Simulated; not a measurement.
# SeBe, PBE: a self-consistent calculation at fixed positions

Program: an electronic-structure code (development build), plane waves with its own PAW datasets. The system is an isolated atom, molecule or cluster in a periodic box.

## Input

Lengths are in Å, energies in eV and positions fractional. Keys for the starting density, mixing and convergence are left out.

```yaml
crystal:
  lattice:
    - [7.23645, 0.0, 0.0]
    - [0.0, 7.923895, 0.0]
    - [0.0, 0.0, 8.406903]
  atoms:
    - { symbol: Se, position: [0.023477, 0.464237, 0.574255] }
    - { symbol: Be, position: [0.127778, 0.643831, 0.354671] }
kpoints:
  mp_grid: { grid: [1, 1, 1], shift: [0.0, 0.0, 0.0] }
magnetization:
  spin_polarized: false
scf:
  occupations: { method: fermi_dirac }
  lower_state_search: "off"
hamiltonian:
  pseudopotentials: { kind: paw }
  xc: pbe
basis:
  ecutwfc: 420
```

## Result

- Free energy: -5557.3896 eV per cell, -2778.6948 eV per atom (its zero depends on the PAW datasets)
- Energy extrapolated to zero smearing: -5557.2598 eV per cell
- Valence electrons: 18
- k-points at the start of the run: 1
- Spin: not polarised

Electrons near each atom are the smooth valence density's integral over a sphere (radii in Å: Se 1.40, Be 1.31). The spheres may overlap, only waves up to 11 Å⁻¹ are summed, and the values aren't ionic charges.

| Atom | Electrons |
|---|---|
| Se 1 | 14.66 |
| Be 2 | 1.04 |

Long-wave Fourier components of the smooth valence density, as its integral over the cell times exp(-iG·r), in electrons:

| h k l | d, Å | Re | Im |
|---|---|---|---|
| 0 0 1 | 8.407 | -14.6 | 5.78 |
| 0 1 0 | 7.924 | -15.7 | -2.31 |
| 1 0 0 | 7.236 | 15.7 | -3.14 |
| 0 1 1 | 5.766 | 15.0 | -3.40 |
| 0 1 -1 | 5.766 | 11.0 | 7.98 |
| 1 0 1 | 5.484 | -12.6 | 7.99 |
| 1 0 -1 | 5.484 | -13.4 | -3.29 |
| 1 1 0 | 5.343 | -13.9 | 0.03 |
| 1 -1 0 | 5.343 | -14.1 | 4.98 |
| 1 1 1 | 4.510 | 12.8 | -5.64 |
| 1 1 -1 | 4.510 | 10.9 | 6.25 |
| 1 -1 1 | 4.510 | 9.43 | -9.12 |
| 1 -1 -1 | 4.510 | 13.8 | 0.60 |
| 0 0 2 | 4.204 | 7.69 | -9.57 |

This state isn't known to be the ground state.
